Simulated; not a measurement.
# Re2O4, PBE: a self-consistent calculation at fixed positions

Program: an electronic-structure code (development build), plane waves with its own PAW datasets. The cell is a known structure type with other elements put in, at an estimated volume. It was generated, and needn't be a real material.

## Input

Lengths are in Å, energies in eV and positions fractional. Keys for the starting density, mixing and convergence are left out.

```yaml
crystal:
  lattice:
    - [4.56765201, 0.0, 0.0]
    - [0.0, 4.56765201, 0.0]
    - [0.0, 0.0, 3.00255371]
  atoms:
    - { symbol: Re, position: [0.0, 0.0, 0.0], spin: 3.0 }
    - { symbol: Re, position: [0.5, 0.5, 0.5], spin: 3.0 }
    - { symbol: O, position: [0.304, 0.304, 0.0] }
    - { symbol: O, position: [0.696, 0.696, 0.0] }
    - { symbol: O, position: [0.804, 0.196, 0.5] }
    - { symbol: O, position: [0.196, 0.804, 0.5] }
kpoints:
  mp_grid: { grid: [4, 4, 6], shift: [0.5, 0.5, 0.0] }
magnetization:
  spin_polarized: true
scf:
  occupations: { method: fermi_dirac }
hamiltonian:
  pseudopotentials: { kind: paw }
  xc: pbe
basis:
  ecutwfc: 420
```

## Result

- Free energy: -24002.9315 eV per cell, -4000.4886 eV per atom (its zero depends on the PAW datasets)
- Energy extrapolated to zero smearing: -24002.8648 eV per cell
- Valence electrons: 54
- k-points at the start of the run: 48 (the crystal's symmetry wasn't imposed)
- Spin: collinear
- Total spin moment of the cell: about 0.0 μB

Electrons near each atom are the smooth valence density's integral over a sphere (radii in Å: Re 1.40, O 0.95). The spheres may overlap, only waves up to 11 Å⁻¹ are summed, and the values aren't ionic charges. The spin moments are the program's own, from other spheres that don't overlap.

| Atom | Electrons | Spin moment, μB |
|---|---|---|
| Re 1 | 14.52 | -0.51 |
| Re 2 | 14.52 | 0.51 |
| O 3 | 5.87 | 0.02 |
| O 4 | 5.87 | 0.02 |
| O 5 | 5.87 | -0.02 |
| O 6 | 5.87 | -0.02 |

Long-wave Fourier components of the smooth valence density, as its integral over the cell times exp(-iG·r), in electrons:

| h k l | d, Å | Re | Im |
|---|---|---|---|
| 1 1 0 | 3.230 | 19.5 | 0.00 |
| 1 -1 0 | 3.230 | 19.5 | 0.00 |
| 0 1 1 | 2.509 | 8.09 | 0.00 |
| 0 1 -1 | 2.509 | 8.09 | 0.00 |
| 1 0 1 | 2.509 | 8.09 | 0.00 |
| 1 0 -1 | 2.509 | 8.09 | 0.00 |
| 0 2 0 | 2.284 | 0.56 | 0.00 |
| 2 0 0 | 2.284 | 0.56 | 0.00 |
| 1 1 1 | 2.199 | -12.1 | 0.00 |
| 1 1 -1 | 2.199 | -12.1 | 0.00 |
| 1 -1 1 | 2.199 | 12.1 | 0.00 |
| 1 -1 -1 | 2.199 | 12.1 | 0.00 |
| 1 2 0 | 2.043 | 7.42 | 0.00 |
| 1 -2 0 | 2.043 | -7.43 | 0.00 |

This state isn't known to be the ground state.
